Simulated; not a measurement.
# Mo2O4, LDA: a self-consistent calculation at fixed positions

Program: an electronic-structure code (development build), plane waves with its own PAW datasets. The cell is a known structure type with other elements put in, then strained and with its atoms displaced. It was generated, and needn't be a real material.

## Input

Lengths are in Å, energies in eV and positions fractional. Keys for the starting density, mixing and convergence are left out.

```yaml
crystal:
  lattice:
    - [4.770282, 0.053693, 0.018852]
    - [0.053693, 4.773205, 0.059181]
    - [0.012142, 0.038117, 3.044068]
  atoms:
    - { symbol: Mo, position: [0.968109, 0.993585, 0.952817], spin: 2, spin_axis: [1.0, 0.0, 0.0] }
    - { symbol: Mo, position: [0.487617, 0.49589, 0.475825], spin: 2, spin_axis: [-0.5, 0.86602, 0.0] }
    - { symbol: O, position: [0.32039, 0.265368, 0.919158] }
    - { symbol: O, position: [0.207797, 0.826468, 0.499649] }
    - { symbol: O, position: [0.732217, 0.691077, 0.959482] }
    - { symbol: O, position: [0.836391, 0.229621, 0.472998] }
kpoints:
  mp_grid: { grid: [4, 4, 6], shift: [0.0, 0.0, 0.5] }
magnetization:
  noncollinear: true
  spin_orbit: false
scf:
  occupations: { method: fermi_dirac, width: 0.0105 }
hamiltonian:
  pseudopotentials: { kind: paw }
  xc: lda
basis:
  ecutwfc: 420
```

## Result

- Free energy: -11906.9673 eV per cell, -1984.4945 eV per atom (its zero depends on the PAW datasets)
- Energy extrapolated to zero smearing: -11906.9664 eV per cell
- Valence electrons: 52
- k-points at the start of the run: 48
- Spin: spinor wavefunctions
- Total spin moment of the cell: about (-0.1, 0.1, 0.0) μB

Electrons near each atom are the smooth valence density's integral over a sphere (radii in Å: Mo 1.40, O 0.95). The spheres may overlap, only waves up to 11 Å⁻¹ are summed, and the values aren't ionic charges. The spin moments are the program's own, under a smooth weight round each atom that overlaps its neighbours', so an atom can show some of a neighbour's spin and they needn't add up to the total.

| Atom | Electrons | Spin moment (x, y, z), μB |
|---|---|---|
| Mo 1 | 13.36 | -0.03, 0.02, 0.00 |
| Mo 2 | 12.93 | -0.08, 0.05, 0.00 |
| O 3 | 5.69 | -0.01, 0.01, 0.00 |
| O 4 | 5.71 | -0.01, 0.01, 0.00 |
| O 5 | 5.74 | -0.01, 0.01, 0.00 |
| O 6 | 5.75 | -0.01, 0.01, 0.00 |

Long-wave Fourier components of the smooth valence density, as the integral over the cell of the density times exp(-iG·r), in electrons:

| h k l | d, Å | Re | Im |
|---|---|---|---|
| 0 1 0 | 4.771 | 0.68 | -0.74 |
| 1 0 0 | 4.769 | 1.08 | 1.14 |
| 1 1 0 | 3.411 | 17.4 | 0.24 |
| 1 -1 0 | 3.336 | 18.4 | -1.31 |
| 0 0 1 | 3.043 | -0.92 | 3.67 |
| 0 1 1 | 2.595 | 8.69 | 3.15 |
| 1 0 1 | 2.574 | 8.18 | 4.35 |
| 1 0 -1 | 2.557 | 6.38 | 1.33 |
| 0 1 -1 | 2.537 | 7.99 | -1.24 |
| 0 2 0 | 2.386 | -0.38 | 1.10 |
| 2 0 0 | 2.385 | 0.28 | 6.65 |
| 1 1 1 | 2.297 | -13.6 | 0.82 |
| 1 -1 -1 | 2.262 | 10.2 | -4.76 |
| 1 1 -1 | 2.245 | -11.3 | 4.82 |

This state isn't known to be the ground state.
